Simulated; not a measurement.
# O12F4K12C4, r2SCAN: a self-consistent calculation at fixed positions

Program: an electronic-structure code (development build), plane waves with its own PAW datasets. The cell is a slab in vacuum. It was generated, and needn't be a real material.

## Input

Lengths are in Å, energies in eV and positions fractional. Keys for the starting density, mixing and convergence are left out.

```yaml
crystal:
  lattice:
    - [10.50012, 0.0, 0.0]
    - [-0.691045, -7.135408, 0.0]
    - [0.0, 0.0, 24.24460299]
  atoms:
    - { symbol: O, position: [0.520164, 0.755186, 0.47134592] }
    - { symbol: O, position: [0.006058, 0.250283, 0.63502143] }
    - { symbol: O, position: [0.401841, 0.836772, 0.39112085] }
    - { symbol: O, position: [0.920702, 0.344174, 0.54508601] }
    - { symbol: O, position: [0.588784, 0.66252, 0.39771748] }
    - { symbol: O, position: [0.092227, 0.152379, 0.55078765] }
    - { symbol: O, position: [0.002364, 0.736974, 0.36547014] }
    - { symbol: O, position: [0.4846, 0.246298, 0.52152402] }
    - { symbol: O, position: [0.086823, 0.666376, 0.45023737] }
    - { symbol: O, position: [0.584044, 0.137422, 0.60809199] }
    - { symbol: O, position: [0.90714, 0.810099, 0.44447801] }
    - { symbol: O, position: [0.411922, 0.331134, 0.60419428] }
    - { symbol: F, position: [0.740946, 0.243365, 0.42290579] }
    - { symbol: F, position: [0.246326, 0.728639, 0.57371598] }
    - { symbol: F, position: [0.25241, 0.238153, 0.42079043] }
    - { symbol: F, position: [0.743669, 0.736938, 0.5752294] }
    - { symbol: K, position: [0.001097, 0.264801, 0.44075155] }
    - { symbol: K, position: [0.50224, 0.731959, 0.60504803] }
    - { symbol: K, position: [0.717218, 0.531269, 0.48335178] }
    - { symbol: K, position: [0.219316, 0.03209, 0.64627946] }
    - { symbol: K, position: [0.284545, 0.948935, 0.49258388] }
    - { symbol: K, position: [0.79172, 0.476473, 0.64940651] }
    - { symbol: K, position: [0.486564, 0.247719, 0.39527102] }
    - { symbol: K, position: [0.006221, 0.753254, 0.55125956] }
    - { symbol: K, position: [0.786555, 0.963914, 0.35147706] }
    - { symbol: K, position: [0.286888, 0.471724, 0.50995392] }
    - { symbol: K, position: [0.216977, 0.540848, 0.35059349] }
    - { symbol: K, position: [0.727012, 0.018416, 0.50986132] }
    - { symbol: C, position: [0.4988, 0.753158, 0.41858754] }
    - { symbol: C, position: [0.993358, 0.252493, 0.57843637] }
    - { symbol: C, position: [0.017263, 0.755609, 0.42198987] }
    - { symbol: C, position: [0.509969, 0.262248, 0.58164017] }
kpoints:
  mp_grid: { grid: [2, 3, 1], shift: [0.0, 0.5, 0.0] }
magnetization:
  spin_polarized: false
scf:
  occupations: { method: fermi_dirac }
  lower_state_search: "off"
hamiltonian:
  pseudopotentials: { kind: paw }
  xc: r2scan
efield:
  axis: 3
  dipole_correction: true
basis:
  ecutwfc: 500
```

## Result

- Free energy: -29594.8667 eV per cell, -924.8396 eV per atom (its zero depends on the PAW datasets)
- Energy extrapolated to zero smearing: -29594.8663 eV per cell
- Valence electrons: 224
- k-points at the start of the run: 4
- Spin: not polarised

Electrons near each atom are the smooth valence density's integral over a sphere (radii in Å: O 0.95, F 0.96, K 1.40, C 1.06). The spheres may overlap, only waves up to 11 Å⁻¹ are summed, and the values aren't ionic charges.

| Atom | Electrons |
|---|---|
| O 1 | 5.94 |
| O 2 | 5.78 |
| O 3 | 5.77 |
| O 4 | 5.86 |
| O 5 | 5.93 |
| O 6 | 5.71 |
| O 7 | 5.80 |
| O 8 | 5.69 |
| O 9 | 6.05 |
| O 10 | 5.75 |
| O 11 | 5.84 |
| O 12 | 5.89 |
| F 13 | 6.70 |
| F 14 | 6.72 |
| F 15 | 6.70 |
| F 16 | 6.71 |
| K 17 | 7.82 |
| K 18 | 7.81 |
| K 19 | 7.86 |
| K 20 | 7.80 |
| K 21 | 7.84 |
| K 22 | 7.80 |
| K 23 | 7.82 |
| K 24 | 7.85 |
| K 25 | 7.80 |
| K 26 | 7.85 |
| K 27 | 7.81 |
| K 28 | 7.83 |
| C 29 | 5.49 |
| C 30 | 4.90 |
| C 31 | 5.60 |
| C 32 | 4.93 |

Long-wave Fourier components of the smooth valence density, as the integral over the cell of the density times exp(-iG·r), in electrons:

| h k l | d, Å | Re | Im |
|---|---|---|---|
| 0 0 1 | 24.245 | -188 | -1.61 |
| 0 0 2 | 12.122 | 101 | 2.51 |
| 1 0 0 | 10.451 | 0.26 | -1.83 |
| 1 0 1 | 9.598 | 0.61 | 1.23 |
| 1 0 -1 | 9.598 | 0.71 | 1.71 |
| 0 0 3 | 8.082 | -12.4 | -2.47 |
| 1 0 2 | 7.915 | -2.10 | -0.32 |
| 1 0 -2 | 7.915 | -0.71 | -0.78 |
| 0 1 0 | 7.135 | -2.14 | 3.94 |
| 0 1 1 | 6.845 | 16.1 | -3.58 |
| 0 1 -1 | 6.845 | -12.3 | -3.47 |
| 1 0 3 | 6.393 | 0.79 | -0.35 |
| 1 0 -3 | 6.393 | -3.67 | -0.67 |
| 1 -1 0 | 6.177 | 0.32 | -1.07 |

This state isn't known to be the ground state.
